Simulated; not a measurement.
# ReTa, a composed functional with spin-orbit coupling: a self-consistent calculation at fixed positions

Program: an electronic-structure code (development build), plane waves with its own PAW datasets. The cell is a known structure type with other elements put in, then strained and with its atoms displaced. It was generated, and needn't be a real material.

## Input

Lengths are in Å, energies in eV and positions fractional. Keys for the starting density, mixing and convergence are left out.

```yaml
crystal:
  lattice:
    - [3.2555, -0.01325, -0.02189]
    - [-0.01325, 3.163394, 0.026454]
    - [-0.02189, 0.026454, 3.150335]
  atoms:
    - { symbol: Re, position: [0.947466, 0.033884, 0.004888] }
    - { symbol: Ta, position: [0.513875, 0.552994, 0.473037] }
kpoints:
  mp_grid: { grid: [3, 3, 3], shift: [0, 0, 0] }
magnetization:
  noncollinear: true
  spin_orbit: true
scf:
  occupations: { method: fermi_dirac }
hamiltonian:
  pseudopotentials: { kind: paw_fr }
  xc:
    exchange: pbe
    correlation: pbe
    exx: { coeff: 0.231, omega: 0.269 }
basis:
  ecutwfc: 420
```

## Result

The hybrid ran on the mesh above. Its free energy and density were then corrected to a 6×6×6 mesh, by adding the change that a PBE run showed between the two meshes.

- Free energy: -20817.7801 eV per cell, -10408.8900 eV per atom (its zero depends on the PAW datasets)
- Valence electrons: 28
- k-points at the start of the run: 14
- Spin: spinor wavefunctions, with every site's spin moment under 0.01 μB

Electrons near each atom are the smooth valence density's integral over a sphere (radii in Å: Re 1.40, Ta 1.40). The spheres may overlap, only waves up to 11 Å⁻¹ are summed, and the values aren't ionic charges.

| Atom | Electrons |
|---|---|
| Re 1 | 13.92 |
| Ta 2 | 11.47 |

Long-wave Fourier components of the smooth valence density, as its integral over the cell times exp(-iG·r), in electrons:

| h k l | d, Å | Re | Im |
|---|---|---|---|
| 1 0 0 | 3.255 | 1.32 | 3.60 |
| 0 1 0 | 3.163 | 1.95 | 0.46 |
| 0 0 1 | 3.150 | 1.86 | -1.47 |
| 1 0 -1 | 2.279 | 9.48 | 0.91 |
| 1 -1 0 | 2.278 | 9.06 | 3.98 |
| 1 1 0 | 2.259 | 9.43 | -1.08 |
| 0 1 1 | 2.251 | 9.58 | -2.03 |
| 1 0 1 | 2.248 | 9.53 | 1.99 |
| 0 1 -1 | 2.213 | 8.90 | -2.95 |
| 1 -1 -1 | 1.865 | 0.34 | 1.87 |
| 1 1 1 | 1.838 | 1.00 | 1.01 |
| 1 1 -1 | 1.834 | 1.35 | 2.09 |
| 1 -1 1 | 1.827 | 0.68 | 0.69 |
| 2 0 0 | 1.628 | 4.21 | 1.34 |

This state isn't known to be the ground state.
